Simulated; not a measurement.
# Rh3S8P2, PBE: a self-consistent calculation at fixed positions

Program: an electronic-structure code (development build), plane waves with its own PAW datasets. The cell is a known structure type with other elements put in, at an estimated volume. It was generated, and needn't be a real material.

## Input

Lengths are in Å, energies in eV and positions fractional. Keys for the starting density, mixing and convergence are left out.

```yaml
crystal:
  lattice:
    - [6.805914, 0.0, 0.0]
    - [-3.402957, 5.894095, 0.0]
    - [0.0, 0.0, 7.20714]
  atoms:
    - { symbol: Rh, position: [0.5, 0.0, 0.0] }
    - { symbol: Rh, position: [0.0, 0.5, 0.0] }
    - { symbol: Rh, position: [0.5, 0.5, 0.0] }
    - { symbol: S, position: [0.174, 0.826, 0.177] }
    - { symbol: S, position: [0.174, 0.348, 0.177] }
    - { symbol: S, position: [0.652, 0.826, 0.177] }
    - { symbol: S, position: [0.826, 0.174, 0.823] }
    - { symbol: S, position: [0.348, 0.174, 0.823] }
    - { symbol: S, position: [0.826, 0.652, 0.823] }
    - { symbol: P, position: [0.3333, 0.6667, 0.3] }
    - { symbol: P, position: [0.6667, 0.3333, 0.7] }
    - { symbol: S, position: [0.3333, 0.6667, 0.58] }
    - { symbol: S, position: [0.6667, 0.3333, 0.42] }
kpoints:
  mp_grid: { grid: [3, 3, 3], shift: [0.0, 0.0, 0.0] }
magnetization:
  spin_polarized: false
scf:
  occupations: { method: fermi_dirac }
  lower_state_search: "off"
hamiltonian:
  pseudopotentials: { kind: paw }
  xc: pbe
basis:
  ecutwfc: 420
```

## Result

- Free energy: -27938.2412 eV per cell, -2149.0955 eV per atom (its zero depends on the PAW datasets)
- Energy extrapolated to zero smearing: -27938.0811 eV per cell
- Valence electrons: 109
- k-points at the start of the run: 10
- Spin: not polarised

Electrons near each atom are the smooth valence density's integral over a sphere (radii in Å: Rh 1.40, S 1.32, P 1.39). The spheres may overlap, only waves up to 11 Å⁻¹ are summed, and the values aren't ionic charges.

| Atom | Electrons |
|---|---|
| Rh 1 | 16.47 |
| Rh 2 | 16.47 |
| Rh 3 | 16.47 |
| S 4 | 5.60 |
| S 5 | 5.60 |
| S 6 | 5.60 |
| S 7 | 5.60 |
| S 8 | 5.60 |
| S 9 | 5.60 |
| P 10 | 5.57 |
| P 11 | 5.57 |
| S 12 | 5.33 |
| S 13 | 5.33 |

Long-wave Fourier components of the smooth valence density, as its integral over the cell times exp(-iG·r), in electrons:

| h k l | d, Å | Re | Im |
|---|---|---|---|
| 0 0 1 | 7.207 | 48.4 | 0.00 |
| 0 1 0 | 5.894 | -20.2 | 0.00 |
| 1 0 0 | 5.894 | -20.2 | 0.00 |
| 1 -1 0 | 5.894 | -20.2 | 0.00 |
| 0 1 1 | 4.563 | 0.71 | 0.00 |
| 0 1 -1 | 4.563 | -16.5 | 0.00 |
| 1 0 1 | 4.563 | -16.5 | 0.00 |
| 1 0 -1 | 4.563 | 0.71 | 0.00 |
| 1 -1 1 | 4.563 | 0.71 | 0.00 |
| 1 -1 -1 | 4.563 | -16.5 | 0.00 |
| 0 0 2 | 3.604 | 24.4 | 0.00 |
| 1 1 0 | 3.403 | -7.48 | 0.00 |
| 1 -2 0 | 3.403 | -7.48 | 0.00 |
| 2 -1 0 | 3.403 | -7.48 | 0.00 |

This state isn't known to be the ground state.
